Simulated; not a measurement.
# Ca2I2Ga2, r2SCAN: a self-consistent calculation at fixed positions

Program: an electronic-structure code (development build), plane waves with its own PAW datasets. The cell is a known structure type with other elements put in, at an estimated volume. It was generated, and needn't be a real material.

## Input

Lengths are in Å, energies in eV and positions fractional. Keys for the starting density, mixing and convergence are left out.

```yaml
crystal:
  lattice:
    - [4.598963, 0.0, 0.0]
    - [0.0, 4.598963, 0.0]
    - [0.0, 0.0, 7.867844]
  atoms:
    - { symbol: Ca, position: [0.25, 0.25, 0.1704] }
    - { symbol: Ca, position: [0.75, 0.75, 0.8296] }
    - { symbol: I, position: [0.25, 0.25, 0.6522] }
    - { symbol: I, position: [0.75, 0.75, 0.3478] }
    - { symbol: Ga, position: [0.75, 0.25, 0.0] }
    - { symbol: Ga, position: [0.25, 0.75, 0.0] }
kpoints:
  mp_grid: { grid: [4, 4, 3], shift: [0.0, 0.0, 0.0] }
magnetization:
  spin_polarized: false
scf:
  occupations: { method: fermi_dirac }
  lower_state_search: "off"
hamiltonian:
  pseudopotentials: { kind: paw }
  xc: r2scan
basis:
  ecutwfc: 500
```

## Result

- Free energy: -26281.4318 eV per cell, -4380.2386 eV per atom (its zero depends on the PAW datasets)
- Energy extrapolated to zero smearing: -26281.3745 eV per cell
- Valence electrons: 80
- k-points at the start of the run: 12
- Spin: not polarised

Electrons near each atom are the smooth valence density's integral over a sphere (radii in Å: Ca 1.40, I 1.40, Ga 1.40). The spheres may overlap, only waves up to 11 Å⁻¹ are summed, and the values aren't ionic charges.

| Atom | Electrons |
|---|---|
| Ca 1 | 8.66 |
| Ca 2 | 8.66 |
| I 3 | 15.08 |
| I 4 | 15.08 |
| Ga 5 | 12.08 |
| Ga 6 | 12.08 |

Long-wave Fourier components of the smooth valence density, as its integral over the cell times exp(-iG·r), in electrons:

| h k l | d, Å | Re | Im |
|---|---|---|---|
| 0 0 1 | 7.868 | 15.0 | 0.00 |
| 0 1 1 | 3.970 | 8.35 | 0.00 |
| 0 1 -1 | 3.970 | -8.35 | 0.00 |
| 1 0 1 | 3.970 | 8.35 | 0.00 |
| 1 0 -1 | 3.970 | -8.35 | 0.00 |
| 0 0 2 | 3.934 | 5.54 | 0.00 |
| 1 1 0 | 3.252 | -14.7 | 0.00 |
| 1 -1 0 | 3.252 | 14.7 | 0.00 |
| 1 1 1 | 3.005 | 24.3 | 0.00 |
| 1 1 -1 | 3.005 | 24.3 | 0.00 |
| 1 -1 1 | 3.005 | -24.3 | 0.00 |
| 1 -1 -1 | 3.005 | -24.3 | 0.00 |
| 0 1 2 | 2.989 | -28.5 | 0.00 |
| 0 1 -2 | 2.989 | 28.5 | 0.00 |

This state isn't known to be the ground state.
